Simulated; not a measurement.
# Ga2N2, BLYP: a self-consistent calculation at fixed positions

Program: an electronic-structure code (development build), plane waves with its own PAW datasets. The cell is a known structure type with other elements put in, at an estimated volume. It was generated, and needn't be a real material.

## Input

Lengths are in Å, energies in eV and positions fractional. Keys for the starting density, mixing and convergence are left out.

```yaml
crystal:
  lattice:
    - [1.56752, 2.715025, 0.0]
    - [-1.56752, 2.715025, 0.0]
    - [0.0, 0.0, 5.190866]
  atoms:
    - { symbol: Ga, position: [0.66667, 0.66666, 0.0] }
    - { symbol: Ga, position: [0.33334, 0.33333, 0.5] }
    - { symbol: "N", position: [0.66667, 0.66666, 0.375] }
    - { symbol: "N", position: [0.33334, 0.33333, 0.875] }
kpoints:
  mp_grid: { grid: [7, 7, 4], shift: [0.0, 0.0, 0.5] }
magnetization:
  spin_polarized: false
scf:
  occupations: { method: fermi_dirac }
  lower_state_search: "off"
hamiltonian:
  pseudopotentials: { kind: paw }
  xc: blyp
basis:
  ecutwfc: 420
```

## Result

- Free energy: -8357.9535 eV per cell, -2089.4884 eV per atom (its zero depends on the PAW datasets)
- Energy extrapolated to zero smearing: -8357.9535 eV per cell
- Valence electrons: 36
- k-points at the start of the run: 16
- Spin: not polarised

Electrons near each atom are the smooth valence density's integral over a sphere (radii in Å: Ga 1.40, N 1.02). The spheres may overlap, only waves up to 11 Å⁻¹ are summed, and the values aren't ionic charges.

| Atom | Electrons |
|---|---|
| Ga 1 | 13.13 |
| Ga 2 | 13.13 |
| N 3 | 5.08 |
| N 4 | 5.08 |

Long-wave Fourier components of the smooth valence density, as its integral over the cell times exp(-iG·r), in electrons:

| h k l | d, Å | Re | Im |
|---|---|---|---|
| 1 1 0 | 2.715 | -11.9 | 0.00 |
| 0 1 0 | 2.715 | -11.9 | 0.00 |
| 1 0 0 | 2.715 | -11.9 | 0.00 |
| 0 0 2 | 2.595 | 16.7 | 6.25 |
| 1 1 1 | 2.406 | -3.48 | -10.3 |
| 1 1 -1 | 2.406 | 3.48 | -10.3 |
| 0 1 1 | 2.406 | 3.48 | 10.3 |
| 0 1 -1 | 2.406 | -3.48 | 10.3 |
| 1 0 1 | 2.406 | 3.48 | 10.3 |
| 1 0 -1 | 2.406 | -3.48 | 10.3 |
| 1 1 2 | 1.876 | -6.67 | -1.83 |
| 1 1 -2 | 1.876 | -6.67 | 1.83 |
| 0 1 2 | 1.876 | -6.67 | -1.83 |
| 0 1 -2 | 1.876 | -6.67 | 1.83 |

This state isn't known to be the ground state.
